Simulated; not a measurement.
# Sr4Bi4Zn2, PBE: a self-consistent calculation at fixed positions

Program: an electronic-structure code (development build), plane waves with its own PAW datasets. The cell is a known structure type with other elements put in, at an estimated volume. It was generated, and needn't be a real material.

## Input

Lengths are in Å, energies in eV and positions fractional. Keys for the starting density, mixing and convergence are left out.

```yaml
crystal:
  lattice:
    - [0.0, 0.0, 6.933317]
    - [7.005203, -3.560061, 3.466658]
    - [7.005203, 3.560061, -3.466658]
  atoms:
    - { symbol: Sr, position: [0.29327, 0.07086, 0.6574] }
    - { symbol: Sr, position: [0.70673, 0.92914, 0.3426] }
    - { symbol: Sr, position: [0.20673, 0.6574, 0.07086] }
    - { symbol: Sr, position: [0.79327, 0.3426, 0.92914] }
    - { symbol: Bi, position: [0.28871, 0.82502, 0.40244] }
    - { symbol: Bi, position: [0.71129, 0.17498, 0.59756] }
    - { symbol: Bi, position: [0.21129, 0.40244, 0.82502] }
    - { symbol: Bi, position: [0.78871, 0.59756, 0.17498] }
    - { symbol: Zn, position: [0.25, 0.5, 0.5] }
    - { symbol: Zn, position: [0.75, 0.5, 0.5] }
kpoints:
  mp_grid: { grid: [4, 3, 3], shift: [0.5, 0.0, 0.0] }
magnetization:
  spin_polarized: false
scf:
  occupations: { method: fermi_dirac }
  lower_state_search: "off"
hamiltonian:
  pseudopotentials: { kind: paw }
  xc: pbe
basis:
  ecutwfc: 420
```

## Result

- Free energy: -70408.1030 eV per cell, -7040.8103 eV per atom (its zero depends on the PAW datasets)
- Energy extrapolated to zero smearing: -70408.0901 eV per cell
- Valence electrons: 124
- k-points at the start of the run: 12
- Spin: not polarised

Electrons near each atom are the smooth valence density's integral over a sphere (radii in Å: Sr 1.40, Bi 1.40, Zn 1.40). The spheres may overlap, only waves up to 11 Å⁻¹ are summed, and the values aren't ionic charges.

| Atom | Electrons |
|---|---|
| Sr 1 | 7.98 |
| Sr 2 | 7.98 |
| Sr 3 | 7.98 |
| Sr 4 | 7.98 |
| Bi 5 | 12.98 |
| Bi 6 | 12.98 |
| Bi 7 | 12.98 |
| Bi 8 | 12.98 |
| Zn 9 | 11.23 |
| Zn 10 | 11.23 |

Long-wave Fourier components of the smooth valence density, as its integral over the cell times exp(-iG·r), in electrons:

| h k l | d, Å | Re | Im |
|---|---|---|---|
| 0 1 1 | 7.005 | 25.2 | 0.00 |
| 0 0 1 | 6.348 | -25.5 | 0.00 |
| 0 1 0 | 6.348 | -25.5 | 0.00 |
| 1 0 -2 | 4.052 | -16.5 | 0.00 |
| 1 1 1 | 4.052 | -16.5 | 0.00 |
| 1 2 0 | 4.052 | 16.5 | 0.00 |
| 1 -1 -1 | 4.052 | 16.5 | 0.00 |
| 0 1 2 | 3.905 | -18.9 | 0.00 |
| 0 2 1 | 3.905 | -18.9 | 0.00 |
| 0 1 -1 | 3.560 | -33.6 | 0.00 |
| 0 2 2 | 3.503 | -38.1 | 0.00 |
| 2 1 -1 | 3.467 | 40.0 | 0.00 |
| 0 0 2 | 3.174 | 15.3 | 0.00 |
| 0 2 0 | 3.174 | 15.3 | 0.00 |

This state isn't known to be the ground state.
